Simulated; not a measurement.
# Ba3C2As4, a composed functional: a self-consistent calculation at fixed positions

Program: an electronic-structure code (development build), plane waves with its own PAW datasets. The cell is a known structure type with other elements put in, at an estimated volume. It was generated, and needn't be a real material.

## Input

Lengths are in Å, energies in eV and positions fractional. Keys for the starting density, mixing and convergence are left out.

```yaml
crystal:
  lattice:
    - [0.0, 4.422727, 0.0]
    - [8.317937, -2.211364, 0.0]
    - [2.793128, 0.0, -6.533554]
  atoms:
    - { symbol: Ba, position: [0.1437, 0.2874, 0.41856] }
    - { symbol: Ba, position: [0.8563, 0.7126, 0.58144] }
    - { symbol: Ba, position: [0.0, 0.0, 0.0] }
    - { symbol: C, position: [0.32838, 0.65676, 0.96341] }
    - { symbol: C, position: [0.67162, 0.34324, 0.03659] }
    - { symbol: As, position: [0.20638, 0.41276, 0.83267] }
    - { symbol: As, position: [0.79362, 0.58724, 0.16733] }
    - { symbol: As, position: [0.48895, 0.9779, 0.67972] }
    - { symbol: As, position: [0.51105, 0.0221, 0.32028] }
kpoints:
  mp_grid: { grid: [4, 3, 3], shift: [0.5, 0.0, 0.0] }
magnetization:
  spin_polarized: false
scf:
  occupations: { method: fermi_dirac }
  lower_state_search: "off"
hamiltonian:
  pseudopotentials: { kind: paw }
  xc: { exchange: b88, correlation: none }
basis:
  ecutwfc: 420
```

## Result

- Free energy: -37452.2188 eV per cell, -4161.3576 eV per atom (its zero depends on the PAW datasets)
- Energy extrapolated to zero smearing: -37452.1726 eV per cell
- Valence electrons: 98
- k-points at the start of the run: 18
- Spin: not polarised

Electrons near each atom are the smooth valence density's integral over a sphere (radii in Å: Ba 1.40, C 1.06, As 1.40). The spheres may overlap, only waves up to 11 Å⁻¹ are summed, and the values aren't ionic charges.

| Atom | Electrons |
|---|---|
| Ba 1 | 7.38 |
| Ba 2 | 7.38 |
| Ba 3 | 7.44 |
| C 4 | 3.14 |
| C 5 | 3.14 |
| As 6 | 13.89 |
| As 7 | 13.89 |
| As 8 | 14.12 |
| As 9 | 14.12 |

Long-wave Fourier components of the smooth valence density, as its integral over the cell times exp(-iG·r), in electrons:

| h k l | d, Å | Re | Im |
|---|---|---|---|
| 0 1 0 | 7.648 | 4.19 | 0.00 |
| 0 0 1 | 6.534 | 3.17 | 0.00 |
| 0 1 1 | 6.351 | -15.9 | 0.00 |
| 1 0 0 | 4.249 | -8.01 | 0.00 |
| 1 -1 0 | 4.249 | -8.02 | 0.00 |
| 0 1 -1 | 4.216 | -17.5 | 0.00 |
| 0 2 1 | 4.071 | -13.9 | 0.00 |
| 0 2 0 | 3.824 | 26.8 | 0.00 |
| 1 -1 -1 | 3.754 | 28.0 | 0.00 |
| 1 0 1 | 3.754 | 28.0 | 0.00 |
| 0 1 2 | 3.550 | 14.1 | 0.00 |
| 1 0 -1 | 3.396 | -7.84 | 0.00 |
| 1 -1 1 | 3.396 | -7.84 | 0.00 |
| 1 1 1 | 3.344 | 6.13 | 0.00 |

This state isn't known to be the ground state.
